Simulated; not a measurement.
# K6Os3Cl18, r2SCAN: a self-consistent calculation at fixed positions

Program: an electronic-structure code (development build), plane waves with its own PAW datasets. The cell is a slab in vacuum. It was generated, and needn't be a real material.

## Input

Lengths are in Å, energies in eV and positions fractional. Keys for the starting density, mixing and convergence are left out.

```yaml
crystal:
  lattice:
    - [6.710038, 0.0, 0.0]
    - [3.333921, 5.994154, 0.0]
    - [0.0, 0.0, 27.245831]
  atoms:
    - { symbol: K, position: [0.301352, 0.288367, 0.026828] }
    - { symbol: K, position: [0.712735, 0.618185, 0.241926] }
    - { symbol: K, position: [0.109547, 0.955111, 0.456009] }
    - { symbol: K, position: [0.00765, 0.951161, 0.133686] }
    - { symbol: K, position: [0.413523, 0.271137, 0.348176] }
    - { symbol: K, position: [0.817467, 0.598395, 0.562087] }
    - { symbol: Os, position: [0.356456, 0.286725, 0.187168] }
    - { symbol: Os, position: [0.766104, 0.610578, 0.401388] }
    - { symbol: Os, position: [0.169752, 0.934331, 0.617235] }
    - { symbol: Cl, position: [0.297333, 0.787973, 0.026632] }
    - { symbol: Cl, position: [0.707764, 0.120523, 0.240052] }
    - { symbol: Cl, position: [0.115329, 0.441158, 0.454493] }
    - { symbol: Cl, position: [0.50255, 0.443016, 0.135125] }
    - { symbol: Cl, position: [0.917941, 0.76422, 0.352122] }
    - { symbol: Cl, position: [0.30577, 0.092116, 0.566352] }
    - { symbol: Cl, position: [0.011251, 0.45977, 0.138374] }
    - { symbol: Cl, position: [0.426367, 0.777887, 0.352284] }
    - { symbol: Cl, position: [0.826634, 0.099477, 0.564723] }
    - { symbol: Cl, position: [0.807762, 0.801743, 0.02592] }
    - { symbol: Cl, position: [0.209324, 0.124926, 0.238833] }
    - { symbol: Cl, position: [0.624037, 0.438139, 0.455033] }
    - { symbol: Cl, position: [0.808663, 0.281487, 0.025851] }
    - { symbol: Cl, position: [0.215971, 0.602079, 0.240167] }
    - { symbol: Cl, position: [0.619367, 0.941536, 0.451381] }
    - { symbol: Cl, position: [0.504162, 0.975384, 0.136689] }
    - { symbol: Cl, position: [0.909201, 0.288471, 0.351382] }
    - { symbol: Cl, position: [0.321047, 0.609817, 0.563668] }
kpoints:
  mp_grid: { grid: [3, 3, 1], shift: [0.5, 0.0, 0.0] }
magnetization:
  spin_polarized: false
scf:
  occupations: { method: fermi_dirac, width: 0.0594 }
  lower_state_search: "off"
hamiltonian:
  pseudopotentials: { kind: paw }
  xc: r2scan
basis:
  ecutwfc: 500
```

## Result

- Free energy: -62978.6422 eV per cell, -2332.5423 eV per atom (its zero depends on the PAW datasets)
- Energy extrapolated to zero smearing: -62978.4588 eV per cell
- Valence electrons: 228
- k-points at the start of the run: 5
- Spin: not polarised

Electrons near each atom are the smooth valence density's integral over a sphere (radii in Å: K 1.40, Os 1.40, Cl 1.28). The spheres may overlap, only waves up to 11 Å⁻¹ are summed, and the values aren't ionic charges.

| Atom | Electrons |
|---|---|
| K 1 | 7.78 |
| K 2 | 7.79 |
| K 3 | 7.79 |
| K 4 | 7.79 |
| K 5 | 7.79 |
| K 6 | 7.79 |
| Os 7 | 14.79 |
| Os 8 | 14.77 |
| Os 9 | 14.61 |
| Cl 10 | 6.00 |
| Cl 11 | 6.20 |
| Cl 12 | 6.20 |
| Cl 13 | 6.26 |
| Cl 14 | 6.31 |
| Cl 15 | 6.30 |
| Cl 16 | 6.20 |
| Cl 17 | 6.23 |
| Cl 18 | 6.16 |
| Cl 19 | 5.99 |
| Cl 20 | 6.27 |
| Cl 21 | 6.25 |
| Cl 22 | 6.01 |
| Cl 23 | 6.24 |
| Cl 24 | 6.23 |
| Cl 25 | 6.25 |
| Cl 26 | 6.25 |
| Cl 27 | 6.17 |

Long-wave Fourier components of the smooth valence density, as the integral over the cell of the density times exp(-iG·r), in electrons:

| h k l | d, Å | Re | Im |
|---|---|---|---|
| 0 0 1 | 27.246 | -41.2 | -91.0 |
| 0 0 2 | 13.623 | 26.5 | -30.7 |
| 0 0 3 | 9.082 | -6.18 | -1.93 |
| 0 0 4 | 6.811 | -15.6 | -0.30 |
| 0 1 0 | 5.994 | -0.70 | -0.99 |
| 1 0 0 | 5.864 | 1.96 | -9.29 |
| 0 1 1 | 5.854 | -13.2 | -0.52 |
| 0 1 -1 | 5.854 | 11.9 | -35.8 |
| 1 1 0 | 5.846 | -9.05 | -6.61 |
| 1 0 1 | 5.733 | -3.71 | 3.54 |
| 1 0 -1 | 5.733 | -15.7 | -20.2 |
| 1 1 1 | 5.716 | 8.88 | 45.0 |
| 1 1 -1 | 5.716 | -14.8 | 0.33 |
| 0 1 2 | 5.487 | -8.05 | -8.27 |

This state isn't known to be the ground state.
